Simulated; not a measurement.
# Tl2Au6Rb4, a composed functional: a self-consistent calculation at fixed positions

Program: an electronic-structure code (development build), plane waves with its own PAW datasets. The cell is disordered. It was generated, and needn't be a real material.

## Input

Lengths are in Å, energies in eV and positions fractional. Keys for the starting density, mixing and convergence are left out.

```yaml
crystal:
  lattice:
    - [7.329041, -0.008119, -0.458863]
    - [0.779573, 8.083586, -1.750381]
    - [-0.048406, 0.290834, 6.635669]
  atoms:
    - { symbol: Tl, position: [0.402735, 0.373808, 0.048155] }
    - { symbol: Tl, position: [0.549176, 0.953338, 0.917428] }
    - { symbol: Au, position: [0.204885, 0.11371, 0.849253] }
    - { symbol: Au, position: [0.980499, 0.743636, 0.143071] }
    - { symbol: Au, position: [0.081235, 0.490333, 0.869473] }
    - { symbol: Au, position: [0.365472, 0.49843, 0.611087] }
    - { symbol: Au, position: [0.677057, 0.628714, 0.833648] }
    - { symbol: Au, position: [0.23265, 0.782242, 0.867062] }
    - { symbol: Rb, position: [0.904975, 0.49619, 0.421056] }
    - { symbol: Rb, position: [0.774768, 0.234443, 0.803922] }
    - { symbol: Rb, position: [0.477294, 0.748049, 0.299566] }
    - { symbol: Rb, position: [0.086504, 0.076007, 0.36237] }
kpoints:
  mp_grid: { grid: [3, 3, 3], shift: [0.5, 0.0, 0.5] }
magnetization:
  spin_polarized: false
scf:
  occupations: { method: cold, width: 0.0418 }
  lower_state_search: "off"
hamiltonian:
  pseudopotentials: { kind: paw }
  xc:
    exchange: { pbe: { weight: 1.0, kappa: 0.658, mu: 0.1169 } }
    correlation: pbe
basis:
  ecutwfc: 420
```

## Result

- Free energy: -113219.1252 eV per cell, -9434.9271 eV per atom (its zero depends on the PAW datasets)
- Energy extrapolated to zero smearing: -113219.1240 eV per cell
- Valence electrons: 176
- k-points at the start of the run: 14
- Spin: not polarised

Electrons near each atom are the smooth valence density's integral over a sphere (radii in Å: Tl 1.40, Au 1.40, Rb 1.40). The spheres may overlap, only waves up to 11 Å⁻¹ are summed, and the values aren't ionic charges.

| Atom | Electrons |
|---|---|
| Tl 1 | 11.29 |
| Tl 2 | 11.34 |
| Au 3 | 17.82 |
| Au 4 | 17.82 |
| Au 5 | 17.87 |
| Au 6 | 17.74 |
| Au 7 | 17.77 |
| Au 8 | 17.82 |
| Rb 9 | 7.49 |
| Rb 10 | 7.51 |
| Rb 11 | 7.47 |
| Rb 12 | 7.47 |

Long-wave Fourier components of the smooth valence density, as its integral over the cell times exp(-iG·r), in electrons:

| h k l | d, Å | Re | Im |
|---|---|---|---|
| 0 1 0 | 8.151 | -28.8 | 26.4 |
| 1 0 0 | 7.292 | 6.10 | -34.3 |
| 0 0 1 | 6.538 | 48.6 | 44.6 |
| 1 1 0 | 5.713 | -5.77 | -2.46 |
| 0 1 -1 | 5.560 | 1.88 | 26.1 |
| 1 -1 0 | 5.194 | 7.83 | -5.88 |
| 1 0 -1 | 5.001 | -10.2 | 3.51 |
| 1 0 1 | 4.745 | 20.7 | -20.3 |
| 0 1 1 | 4.738 | 14.9 | 0.66 |
| 1 1 -1 | 4.677 | -34.1 | 6.85 |
| 1 -1 1 | 4.204 | -21.0 | -22.2 |
| 0 2 0 | 4.076 | 7.49 | -13.7 |
| 1 1 1 | 4.005 | -0.91 | 4.72 |
| 1 -1 -1 | 3.942 | 1.92 | -12.2 |

This state isn't known to be the ground state.
